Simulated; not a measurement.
# AlP, r2SCAN: a self-consistent calculation at fixed positions

Program: an electronic-structure code (development build), plane waves with its own PAW datasets. The cell matches entry 9008831 of the Crystallography Open Database, at 0.974 times its volume per atom.

## Input

Lengths are in Å, energies in eV and positions fractional. Keys for the starting density, mixing and convergence are left out.

```yaml
crystal:
  lattice:
    - [0.0, 2.701272, 2.701272]
    - [2.701272, 0.0, 2.701272]
    - [2.701272, 2.701272, 0.0]
  atoms:
    - { symbol: Al, position: [0.0, 0.0, 0.0] }
    - { symbol: P, position: [0.25, 0.25, 0.25] }
kpoints:
  mp_grid: { grid: [6, 6, 6], shift: [0.0, 0.0, 0.0] }
magnetization:
  spin_polarized: false
scf:
  occupations: { method: fermi_dirac }
  lower_state_search: "off"
hamiltonian:
  pseudopotentials: { kind: paw }
  xc: r2scan
basis:
  ecutwfc: 500
```

## Result

- Free energy: -1301.0384 eV per cell, -650.5192 eV per atom (its zero depends on the PAW datasets)
- Energy extrapolated to zero smearing: -1301.0384 eV per cell
- Valence electrons: 8
- k-points at the start of the run: 16
- Spin: not polarised

Electrons near each atom are the smooth valence density's integral over a sphere (radii in Å: Al 1.40, P 1.39). The spheres may overlap, only waves up to 11 Å⁻¹ are summed, and the values aren't ionic charges.

| Atom | Electrons |
|---|---|
| Al 1 | 2.39 |
| P 2 | 4.86 |

Long-wave Fourier components of the smooth valence density, as its integral over the cell times exp(-iG·r), in electrons:

| h k l | d, Å | Re | Im |
|---|---|---|---|
| 0 0 1 | 3.119 | 0.56 | -2.06 |
| 0 1 0 | 3.119 | 0.56 | -2.06 |
| 1 0 0 | 3.119 | 0.56 | -2.06 |
| 1 1 1 | 3.119 | 0.56 | 2.06 |
| 0 1 1 | 2.701 | -1.13 | 0.00 |
| 1 0 1 | 2.701 | -1.13 | 0.00 |
| 1 1 0 | 2.701 | -1.13 | 0.00 |
| 0 1 -1 | 1.910 | 0.03 | 0.00 |
| 1 0 -1 | 1.910 | 0.03 | 0.00 |
| 1 1 2 | 1.910 | 0.03 | 0.00 |
| 1 -1 0 | 1.910 | 0.03 | 0.00 |
| 1 2 1 | 1.910 | 0.03 | 0.00 |
| 2 1 1 | 1.910 | 0.03 | 0.00 |
| 0 1 2 | 1.629 | -0.21 | -0.20 |

This state isn't known to be the ground state.
